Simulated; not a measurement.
# K2OsBr6, a composed functional: a self-consistent calculation at fixed positions

Program: an electronic-structure code (development build), plane waves with its own PAW datasets. The cell is strained, with displaced atoms. It was generated, and needn't be a real material.

## Input

Lengths are in Å, energies in eV and positions fractional. Keys for the starting density, mixing and convergence are left out.

```yaml
crystal:
  lattice:
    - [-0.027547, 5.054124, 5.151957]
    - [5.181362, -0.064478, 5.188888]
    - [5.169773, 5.079466, -0.052889]
  atoms:
    - { symbol: K, position: [0.25611, 0.230502, 0.263929] }
    - { symbol: K, position: [0.738267, 0.748918, 0.758229] }
    - { symbol: Os, position: [0.999538, 0.002102, 0.989674] }
    - { symbol: Br, position: [0.747247, 0.257457, 0.251529] }
    - { symbol: Br, position: [0.26398, 0.743133, 0.236522] }
    - { symbol: Br, position: [0.228209, 0.793335, 0.741166] }
    - { symbol: Br, position: [0.780424, 0.227156, 0.768793] }
    - { symbol: Br, position: [0.272113, 0.222601, 0.749385] }
    - { symbol: Br, position: [0.753215, 0.75353, 0.244215] }
kpoints:
  mp_grid: { grid: [2, 2, 2], shift: [0, 0, 0] }
magnetization:
  spin_polarized: false
scf:
  occupations: { method: fermi_dirac }
hamiltonian:
  pseudopotentials: { kind: paw }
  xc:
    exchange: pbe
    correlation: pbe
    exx: [{ coeff: 0.332, omega: 0.64 }, { coeff: 0.108 }]
basis:
  ecutwfc: 420
```

## Result

The hybrid ran on the mesh above. Its free energy and density were then corrected to a 3×3×3 mesh, by adding the change that a PBE run showed between the two meshes.

- Free energy: -31182.7280 eV per cell, -3464.7476 eV per atom (its zero depends on the PAW datasets)
- Valence electrons: 76
- k-points at the start of the run: 8
- Spin: not polarised

Electrons near each atom are the smooth valence density's integral over a sphere (radii in Å: K 1.40, Os 1.40, Br 1.40). The spheres may overlap, only waves up to 11 Å⁻¹ are summed, and the values aren't ionic charges.

| Atom | Electrons |
|---|---|
| K 1 | 7.79 |
| K 2 | 7.79 |
| Os 3 | 14.79 |
| Br 4 | 6.08 |
| Br 5 | 6.08 |
| Br 6 | 6.22 |
| Br 7 | 6.29 |
| Br 8 | 6.10 |
| Br 9 | 6.10 |

Long-wave Fourier components of the smooth valence density, as its integral over the cell times exp(-iG·r), in electrons:

| h k l | d, Å | Re | Im |
|---|---|---|---|
| 0 1 0 | 6.003 | 17.4 | -0.16 |
| 0 0 1 | 5.985 | 14.2 | 0.72 |
| 1 0 0 | 5.946 | 13.3 | -0.02 |
| 1 1 1 | 5.903 | 15.3 | 0.51 |
| 1 1 0 | 5.196 | 9.18 | -2.59 |
| 0 1 1 | 5.189 | 9.14 | 3.96 |
| 1 0 1 | 5.098 | 9.49 | 3.61 |
| 1 0 -1 | 3.678 | 14.2 | -0.20 |
| 0 1 -1 | 3.671 | 14.3 | -1.92 |
| 1 2 1 | 3.666 | 14.8 | 2.57 |
| 1 -1 0 | 3.651 | 14.8 | -1.55 |
| 1 1 2 | 3.623 | 14.5 | 1.75 |
| 2 1 1 | 3.608 | 14.6 | 3.13 |
| 1 1 -1 | 3.143 | 9.30 | -0.64 |

This state isn't known to be the ground state.
